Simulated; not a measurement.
# Y2P2O8, r2SCAN: a self-consistent calculation at fixed positions

Program: an electronic-structure code (development build), plane waves with its own PAW datasets. The cell is a slab in vacuum. It was generated, and needn't be a real material.

## Input

Lengths are in Å, energies in eV and positions fractional. Keys for the starting density, mixing and convergence are left out.

```yaml
crystal:
  lattice:
    - [9.526675, 0.0, 0.0]
    - [-4.245896, -8.372876, 0.0]
    - [0.0, 0.0, 18.8008851]
  atoms:
    - { symbol: "Y", position: [0.866707, 0.877417, 0.45256404] }
    - { symbol: "Y", position: [0.938684, 0.294863, 0.50267719] }
    - { symbol: P, position: [0.442874, 0.802885, 0.49704391] }
    - { symbol: P, position: [0.36604, 0.382693, 0.45210638] }
    - { symbol: O, position: [0.993405, 0.074199, 0.5352674] }
    - { symbol: O, position: [0.202671, 0.375502, 0.45424445] }
    - { symbol: O, position: [0.458862, 0.974224, 0.50283439] }
    - { symbol: O, position: [0.09654, 0.829641, 0.48382184] }
    - { symbol: O, position: [0.482683, 0.455689, 0.51960047] }
    - { symbol: O, position: [0.719186, 0.359769, 0.46660698] }
    - { symbol: O, position: [0.019146, 0.559797, 0.54789363] }
    - { symbol: O, position: [0.62508, 0.809715, 0.50150388] }
kpoints:
  mp_grid: { grid: [2, 2, 1], shift: [0.5, 0.0, 0.0] }
magnetization:
  spin_polarized: false
scf:
  occupations: { method: fermi_dirac, width: 0.0213 }
  lower_state_search: "off"
hamiltonian:
  pseudopotentials: { kind: paw }
  xc: r2scan
efield:
  axis: 3
  dipole_correction: true
basis:
  ecutwfc: 500
```

## Result

- Free energy: -13772.7252 eV per cell, -1147.7271 eV per atom (its zero depends on the PAW datasets)
- Energy extrapolated to zero smearing: -13772.7040 eV per cell
- Valence electrons: 80
- k-points at the start of the run: 2
- Spin: not polarised

Electrons near each atom are the smooth valence density's integral over a sphere (radii in Å: Y 1.40, P 1.39, O 0.95). The spheres may overlap, only waves up to 11 Å⁻¹ are summed, and the values aren't ionic charges.

| Atom | Electrons |
|---|---|
| Y 1 | 8.67 |
| Y 2 | 8.56 |
| P 3 | 5.88 |
| P 4 | 6.37 |
| O 5 | 5.46 |
| O 6 | 5.84 |
| O 7 | 5.70 |
| O 8 | 5.23 |
| O 9 | 5.60 |
| O 10 | 5.26 |
| O 11 | 5.25 |
| O 12 | 5.69 |

Long-wave Fourier components of the smooth valence density, as its integral over the cell times exp(-iG·r), in electrons:

| h k l | d, Å | Re | Im |
|---|---|---|---|
| 0 0 1 | 18.801 | -77.3 | -3.69 |
| 0 0 2 | 9.400 | 69.9 | 6.60 |
| 1 0 0 | 8.497 | 9.48 | 3.91 |
| 0 1 0 | 8.373 | -0.74 | -0.59 |
| 1 -1 0 | 8.058 | 5.10 | 11.1 |
| 1 0 1 | 7.743 | -8.50 | -3.10 |
| 1 0 -1 | 7.743 | -9.18 | -4.74 |
| 0 1 1 | 7.649 | 0.00 | 0.25 |
| 0 1 -1 | 7.649 | 0.86 | 0.71 |
| 1 -1 1 | 7.406 | -4.48 | -14.2 |
| 1 -1 -1 | 7.406 | -4.55 | -7.33 |
| 1 0 2 | 6.303 | 6.31 | 2.50 |
| 1 0 -2 | 6.303 | 7.71 | 5.33 |
| 0 0 3 | 6.267 | -59.0 | -8.21 |

This state isn't known to be the ground state.
